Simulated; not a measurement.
# Al11Mn4, r2SCAN: a self-consistent calculation at fixed positions

Program: an electronic-structure code (development build), plane waves with its own PAW datasets. The cell is a slab in vacuum. It was generated, and needn't be a real material.

## Input

Lengths are in Å, energies in eV and positions fractional. Keys for the starting density, mixing and convergence are left out.

```yaml
crystal:
  lattice:
    - [5.147468, 0.0, 0.0]
    - [0.354278, -8.892899, 0.0]
    - [0.0, 0.0, 11.950917]
  atoms:
    - { symbol: Al, position: [0.082652, 0.306899, 0.181652] }
    - { symbol: Al, position: [0.649528, 0.477774, 0.390072] }
    - { symbol: Al, position: [0.882897, 0.905379, 0.275789] }
    - { symbol: Al, position: [0.376255, 0.051, 0.225535] }
    - { symbol: Al, position: [0.38882, 0.732099, 0.325772] }
    - { symbol: Mn, position: [0.600825, 0.311414, 0.208827] }
    - { symbol: Mn, position: [0.178743, 0.467102, 0.329262] }
    - { symbol: Al, position: [0.88975, 0.212349, 0.336072] }
    - { symbol: Al, position: [0.827717, 0.605074, 0.208781] }
    - { symbol: Al, position: [0.81617, 0.070992, 0.084778] }
    - { symbol: Al, position: [0.093087, 0.864925, 0.052482] }
    - { symbol: Mn, position: [0.311666, 0.132249, 0.030075] }
    - { symbol: Mn, position: [0.627383, 0.8099, 0.124357] }
    - { symbol: Al, position: [0.560331, 0.351636, 0.036486] }
    - { symbol: Al, position: [0.40187, 0.550943, 0.14841] }
kpoints:
  mp_grid: { grid: [4, 2, 1], shift: [0.5, 0.0, 0.0] }
magnetization:
  spin_polarized: false
scf:
  occupations: { method: fermi_dirac }
  lower_state_search: "off"
hamiltonian:
  pseudopotentials: { kind: paw }
  xc: r2scan
basis:
  ecutwfc: 500
```

## Result

- Free energy: -21546.7556 eV per cell, -1436.4504 eV per atom (its zero depends on the PAW datasets)
- Energy extrapolated to zero smearing: -21546.5153 eV per cell
- Valence electrons: 93
- k-points at the start of the run: 4
- Spin: not polarised

Electrons near each atom are the smooth valence density's integral over a sphere (radii in Å: Al 1.40, Mn 1.40). The spheres may overlap, only waves up to 11 Å⁻¹ are summed, and the values aren't ionic charges.

| Atom | Electrons |
|---|---|
| Al 1 | 2.51 |
| Al 2 | 2.04 |
| Al 3 | 2.02 |
| Al 4 | 2.05 |
| Al 5 | 1.91 |
| Mn 6 | 15.03 |
| Mn 7 | 14.52 |
| Al 8 | 2.23 |
| Al 9 | 2.36 |
| Al 10 | 2.25 |
| Al 11 | 2.02 |
| Mn 12 | 14.41 |
| Mn 13 | 14.62 |
| Al 14 | 2.47 |
| Al 15 | 2.44 |

Long-wave Fourier components of the smooth valence density, as the integral over the cell of the density times exp(-iG·r), in electrons:

| h k l | d, Å | Re | Im |
|---|---|---|---|
| 0 0 1 | 11.951 | 27.7 | -62.0 |
| 0 1 0 | 8.893 | -5.07 | -14.4 |
| 0 1 1 | 7.134 | 11.7 | 8.07 |
| 0 1 -1 | 7.134 | 27.3 | -15.8 |
| 0 0 2 | 5.976 | -11.5 | -17.2 |
| 1 0 0 | 5.143 | -18.5 | -4.44 |
| 0 1 2 | 4.960 | 23.1 | -14.8 |
| 0 1 -2 | 4.960 | 15.0 | 18.8 |
| 1 0 1 | 4.724 | -13.2 | 13.2 |
| 1 0 -1 | 4.724 | -18.5 | -9.97 |
| 1 1 0 | 4.531 | -15.5 | 6.50 |
| 0 2 0 | 4.446 | -6.82 | 10.1 |
| 1 -1 0 | 4.378 | 6.40 | 0.14 |
| 1 1 1 | 4.237 | -2.84 | -2.81 |

This state isn't known to be the ground state. Spin polarisation was switched off, and a magnetic state may lie much lower.
